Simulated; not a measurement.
# Tl2F8Be2, PBE: a self-consistent calculation at fixed positions

Program: an electronic-structure code (development build), plane waves with its own PAW datasets. The cell is a known structure type with other elements put in, at an estimated volume. It was generated, and needn't be a real material.

## Input

Lengths are in Å, energies in eV and positions fractional. Keys for the starting density, mixing and convergence are left out.

```yaml
crystal:
  lattice:
    - [0.0, 5.627416, 0.0]
    - [5.627416, 0.0, 0.0]
    - [2.813708, 2.813708, -5.395217]
  atoms:
    - { symbol: Tl, position: [0.25, 0.25, 0.5] }
    - { symbol: Tl, position: [0.75, 0.75, 0.5] }
    - { symbol: F, position: [0.781, 0.281, 0.762] }
    - { symbol: F, position: [0.281, 0.457, 0.762] }
    - { symbol: F, position: [0.457, 0.957, 0.762] }
    - { symbol: F, position: [0.957, 0.781, 0.762] }
    - { symbol: F, position: [0.719, 0.543, 0.238] }
    - { symbol: F, position: [0.219, 0.719, 0.238] }
    - { symbol: F, position: [0.043, 0.219, 0.238] }
    - { symbol: F, position: [0.543, 0.043, 0.238] }
    - { symbol: Be, position: [0.5, 0.0, 0.0] }
    - { symbol: Be, position: [0.0, 0.5, 0.0] }
kpoints:
  mp_grid: { grid: [4, 4, 4], shift: [0.0, 0.0, 0.0] }
magnetization:
  spin_polarized: false
scf:
  occupations: { method: cold, width: 0.1289 }
  lower_state_search: "off"
hamiltonian:
  pseudopotentials: { kind: paw }
  xc: pbe
basis:
  ecutwfc: 420
```

## Result

- Free energy: -29544.0787 eV per cell, -2462.0066 eV per atom (its zero depends on the PAW datasets)
- Energy extrapolated to zero smearing: -29544.0805 eV per cell
- Valence electrons: 86
- k-points at the start of the run: 13
- Spin: not polarised

Electrons near each atom are the smooth valence density's integral over a sphere (radii in Å: Tl 1.40, F 0.96, Be 1.31). The spheres may overlap, only waves up to 11 Å⁻¹ are summed, and the values aren't ionic charges.

| Atom | Electrons |
|---|---|
| Tl 1 | 10.97 |
| Tl 2 | 10.97 |
| F 3 | 6.66 |
| F 4 | 6.66 |
| F 5 | 6.66 |
| F 6 | 6.66 |
| F 7 | 6.66 |
| F 8 | 6.66 |
| F 9 | 6.66 |
| F 10 | 6.66 |
| Be 11 | 2.15 |
| Be 12 | 2.15 |

Long-wave Fourier components of the smooth valence density, as its integral over the cell times exp(-iG·r), in electrons:

| h k l | d, Å | Re | Im |
|---|---|---|---|
| 0 0 1 | 5.395 | -14.4 | 0.00 |
| 1 1 1 | 3.979 | 2.37 | 0.00 |
| 1 -1 0 | 3.979 | 2.37 | 0.00 |
| 1 1 0 | 3.202 | -16.4 | 0.00 |
| 1 1 2 | 3.202 | -16.4 | 0.00 |
| 1 -1 1 | 3.202 | -16.4 | 0.00 |
| 1 -1 -1 | 3.202 | -16.4 | 0.00 |
| 0 2 1 | 2.814 | -5.46 | 0.00 |
| 2 0 1 | 2.814 | -5.46 | 0.00 |
| 0 0 2 | 2.698 | -28.2 | 0.00 |
| 0 2 0 | 2.495 | -12.2 | 0.00 |
| 0 2 2 | 2.495 | -12.2 | 0.00 |
| 2 0 0 | 2.495 | -12.2 | 0.00 |
| 2 0 2 | 2.495 | -12.2 | 0.00 |

This state isn't known to be the ground state.
